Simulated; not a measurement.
# VSe6AgCo2, a composed functional: a self-consistent calculation at fixed positions

Program: an electronic-structure code (development build), plane waves with its own PAW datasets. The cell is a slab in vacuum. It was generated, and needn't be a real material.

## Input

Lengths are in Å, energies in eV and positions fractional. Keys for the starting density, mixing and convergence are left out.

```yaml
crystal:
  lattice:
    - [6.287768, 0.0, 0.0]
    - [3.142525, -5.378559, 0.0]
    - [0.0, 0.0, 17.42337]
  atoms:
    - { symbol: V, position: [0.338389, 0.500102, 0.185824] }
    - { symbol: Se, position: [0.65787, 0.466, 0.089997] }
    - { symbol: Se, position: [0.647743, 0.217762, 0.278997] }
    - { symbol: Ag, position: [0.664458, 0.835736, 0.183881] }
    - { symbol: Se, position: [0.045792, 0.807915, 0.093328] }
    - { symbol: Se, position: [0.031744, 0.496848, 0.281855] }
    - { symbol: Co, position: [0.997667, 0.178845, 0.119483] }
    - { symbol: Co, position: [0.000523, 0.172238, 0.247046] }
    - { symbol: Se, position: [0.296326, 0.827788, 0.273555] }
    - { symbol: Se, position: [0.321966, 0.193693, 0.092606] }
kpoints:
  mp_grid: { grid: [4, 4, 1], shift: [0.0, 0.5, 0.0] }
magnetization:
  spin_polarized: false
scf:
  occupations: { method: fermi_dirac }
  lower_state_search: "off"
hamiltonian:
  pseudopotentials: { kind: paw }
  xc: { exchange: r2scan, correlation: pbesol }
basis:
  ecutwfc: 500
```

## Result

- Free energy: -53709.2129 eV per cell, -5370.9213 eV per atom (its zero depends on the PAW datasets)
- Energy extrapolated to zero smearing: -53709.0982 eV per cell
- Valence electrons: 162
- k-points at the start of the run: 8
- Spin: not polarised

Electrons near each atom are the smooth valence density's integral over a sphere (radii in Å: V 1.40, Se 1.40, Ag 1.40, Co 1.39). The spheres may overlap, only waves up to 11 Å⁻¹ are summed, and the values aren't ionic charges.

| Atom | Electrons |
|---|---|
| V 1 | 12.20 |
| Se 2 | 15.27 |
| Se 3 | 15.14 |
| Ag 4 | 17.95 |
| Se 5 | 15.09 |
| Se 6 | 15.08 |
| Co 7 | 17.41 |
| Co 8 | 17.35 |
| Se 9 | 15.28 |
| Se 10 | 15.17 |

Long-wave Fourier components of the smooth valence density, as its integral over the cell times exp(-iG·r), in electrons:

| h k l | d, Å | Re | Im |
|---|---|---|---|
| 0 0 1 | 17.423 | 56.5 | -130 |
| 0 0 2 | 8.712 | -59.9 | -64.7 |
| 0 0 3 | 5.808 | -22.4 | 7.39 |
| 1 0 0 | 5.429 | 17.3 | -4.79 |
| 1 1 0 | 5.428 | 13.2 | -12.0 |
| 0 1 0 | 5.379 | 2.82 | -17.7 |
| 1 0 1 | 5.183 | 1.50 | -14.9 |
| 1 0 -1 | 5.183 | 7.99 | 12.6 |
| 1 1 1 | 5.182 | -5.42 | -15.1 |
| 1 1 -1 | 5.182 | 13.7 | 4.38 |
| 0 1 1 | 5.139 | -10.9 | -9.38 |
| 0 1 -1 | 5.139 | 14.9 | -3.41 |
| 1 0 2 | 4.608 | -5.52 | -3.78 |
| 1 0 -2 | 4.608 | -6.21 | 4.36 |

This state isn't known to be the ground state.
